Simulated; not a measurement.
# Lu3K3S6, r2SCAN: a self-consistent calculation at fixed positions

Program: an electronic-structure code (development build), plane waves with its own PAW datasets. The cell is a slab in vacuum. It was generated, and needn't be a real material.

## Input

Lengths are in Å, energies in eV and positions fractional. Keys for the starting density, mixing and convergence are left out.

```yaml
crystal:
  lattice:
    - [7.594901, 0.0, 0.0]
    - [1.043879, -3.850293, 0.0]
    - [0.0, 0.0, 26.17656265]
  atoms:
    - { symbol: Lu, position: [0.486408, 0.445242, 0.32471796] }
    - { symbol: Lu, position: [0.361017, 0.085478, 0.45680911] }
    - { symbol: Lu, position: [0.25493, 0.719001, 0.57948495] }
    - { symbol: K, position: [0.933715, 0.766057, 0.39220794] }
    - { symbol: K, position: [0.805326, 0.387309, 0.51759731] }
    - { symbol: K, position: [0.707038, 0.986919, 0.64836153] }
    - { symbol: S, position: [0.608993, 0.447497, 0.42083131] }
    - { symbol: S, position: [0.472169, 0.069276, 0.54516525] }
    - { symbol: S, position: [0.357432, 0.65076, 0.67528204] }
    - { symbol: S, position: [0.246636, 0.089056, 0.35937778] }
    - { symbol: S, position: [0.140213, 0.661186, 0.48933644] }
    - { symbol: S, position: [0.001558, 0.330402, 0.61398142] }
kpoints:
  mp_grid: { grid: [3, 5, 1], shift: [0.0, 0.0, 0.0] }
magnetization:
  spin_polarized: false
scf:
  occupations: { method: fermi_dirac }
  lower_state_search: "off"
hamiltonian:
  pseudopotentials: { kind: paw }
  xc: r2scan
efield:
  axis: 3
  dipole_correction: true
basis:
  ecutwfc: 500
```

## Result

- Free energy: -54310.8815 eV per cell, -4525.9068 eV per atom (its zero depends on the PAW datasets)
- Energy extrapolated to zero smearing: -54310.7869 eV per cell
- Valence electrons: 138
- k-points at the start of the run: 8
- Spin: not polarised

Electrons near each atom are the smooth valence density's integral over a sphere (radii in Å: Lu 1.40, K 1.40, S 1.32). The spheres may overlap, only waves up to 11 Å⁻¹ are summed, and the values aren't ionic charges.

| Atom | Electrons |
|---|---|
| Lu 1 | 22.61 |
| Lu 2 | 22.88 |
| Lu 3 | 22.85 |
| K 4 | 7.86 |
| K 5 | 7.89 |
| K 6 | 7.84 |
| S 7 | 5.38 |
| S 8 | 5.52 |
| S 9 | 5.06 |
| S 10 | 5.36 |
| S 11 | 5.50 |
| S 12 | 5.24 |

Long-wave Fourier components of the smooth valence density, as its integral over the cell times exp(-iG·r), in electrons:

| h k l | d, Å | Re | Im |
|---|---|---|---|
| 0 0 1 | 26.177 | -106 | -11.2 |
| 0 0 2 | 13.088 | 37.4 | 7.73 |
| 0 0 3 | 8.726 | 12.8 | 6.92 |
| 1 0 0 | 7.330 | -34.3 | -35.7 |
| 1 0 1 | 7.059 | 21.7 | 49.6 |
| 1 0 -1 | 7.059 | 19.7 | 12.2 |
| 0 0 4 | 6.544 | -18.3 | -14.9 |
| 1 0 2 | 6.396 | 0.65 | -39.1 |
| 1 0 -2 | 6.396 | 8.16 | -0.40 |
| 1 0 3 | 5.613 | -4.91 | 12.9 |
| 1 0 -3 | 5.613 | -20.5 | 4.13 |
| 0 0 5 | 5.235 | -0.42 | 4.76 |
| 1 0 4 | 4.882 | -12.4 | 6.72 |
| 1 0 -4 | 4.882 | 6.44 | -6.83 |

This state isn't known to be the ground state.
